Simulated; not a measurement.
# Zn6Nd2Ge3, a composed functional +U: a self-consistent calculation at fixed positions

Program: an electronic-structure code (development build), plane waves with its own PAW datasets. The cell is strained, with displaced atoms. It was generated, and needn't be a real material.

## Input

Lengths are in Å, energies in eV and positions fractional. Keys for the starting density, mixing and convergence are left out.

```yaml
crystal:
  lattice:
    - [7.807031, -0.077169, 0.091838]
    - [-3.970346, 6.617507, -0.0783]
    - [0.049079, -0.019982, 4.003415]
  atoms:
    - { symbol: Zn, position: [0.208526, 0.013425, 0.960512] }
    - { symbol: Zn, position: [0.798651, 0.827442, 0.994447] }
    - { symbol: Zn, position: [0.994841, 0.193653, 0.965885] }
    - { symbol: Nd, position: [0.328177, 0.671494, 0.963804] }
    - { symbol: Nd, position: [0.68206, 0.329711, 0.996682] }
    - { symbol: Ge, position: [0.377273, 0.005268, 0.538288] }
    - { symbol: Ge, position: [0.600635, 0.598836, 0.479678] }
    - { symbol: Ge, position: [0.984823, 0.374457, 0.486705] }
    - { symbol: Zn, position: [0.702283, 0.992414, 0.475169] }
    - { symbol: Zn, position: [0.298397, 0.271425, 0.489003] }
    - { symbol: Zn, position: [0.007062, 0.733068, 0.474273] }
kpoints:
  mp_grid: { grid: [3, 3, 5], shift: [0.0, 0.0, 0.5] }
magnetization:
  spin_polarized: false
scf:
  occupations: { method: cold, width: 0.0204 }
hamiltonian:
  pseudopotentials: { kind: paw }
  xc: { exchange: r2scan, correlation: pbesol }
  hubbard:
    projectors: all-electron-ortho-atomic
    sites: [{ species: Zn, l: d, u_eff: 4.29 }]
basis:
  ecutwfc: 500
```

## Result

- Free energy: -47617.2766 eV per cell, -4328.8433 eV per atom (its zero depends on the PAW datasets)
- Energy extrapolated to zero smearing: -47617.2760 eV per cell
- Valence electrons: 142
- k-points at the start of the run: 23
- Spin: not polarised

Electrons near each atom are the smooth valence density's integral over a sphere (radii in Å: Zn 1.40, Nd 1.40, Ge 1.40). The spheres may overlap, only waves up to 11 Å⁻¹ are summed, and the values aren't ionic charges.

| Atom | Electrons |
|---|---|
| Zn 1 | 11.67 |
| Zn 2 | 11.42 |
| Zn 3 | 11.50 |
| Nd 4 | 11.54 |
| Nd 5 | 11.55 |
| Ge 6 | 13.42 |
| Ge 7 | 13.16 |
| Ge 8 | 13.22 |
| Zn 9 | 11.32 |
| Zn 10 | 11.35 |
| Zn 11 | 11.20 |

Eigenvalues of the Hubbard occupation matrices (for one spin):

- Zn 1 3d: 0.99 1.00 1.00 1.00 1.00
- Zn 2 3d: 0.99 1.00 1.00 1.00 1.00
- Zn 3 3d: 0.99 1.00 1.00 1.00 1.00
- Zn 9 3d: 1.00 1.00 1.00 1.00 1.00
- Zn 10 3d: 0.99 1.00 1.00 1.00 1.00
- Zn 11 3d: 1.00 1.00 1.00 1.00 1.00

Long-wave Fourier components of the smooth valence density, as its integral over the cell times exp(-iG·r), in electrons:

| h k l | d, Å | Re | Im |
|---|---|---|---|
| 1 -1 0 | 6.771 | 5.09 | -0.81 |
| 1 0 0 | 6.654 | 4.52 | -0.04 |
| 0 1 0 | 6.578 | 10.5 | -2.99 |
| 0 0 1 | 4.002 | -16.0 | 3.54 |
| 2 -1 0 | 3.902 | -19.5 | 13.3 |
| 1 -2 0 | 3.856 | -6.92 | -14.9 |
| 1 1 0 | 3.791 | -8.65 | -15.9 |
| 1 -1 1 | 3.485 | 6.49 | 2.52 |
| 1 0 1 | 3.454 | 15.5 | 0.53 |
| 0 1 -1 | 3.434 | 6.40 | -5.05 |
| 1 -1 -1 | 3.408 | 4.46 | 6.14 |
| 1 0 -1 | 3.406 | 2.54 | 1.97 |
| 0 1 1 | 3.405 | 9.34 | 5.33 |
| 2 -2 0 | 3.386 | -6.77 | -1.57 |

A later search on this cell and these settings reached a state 1.6 meV per atom lower, so the state above isn't the ground state.
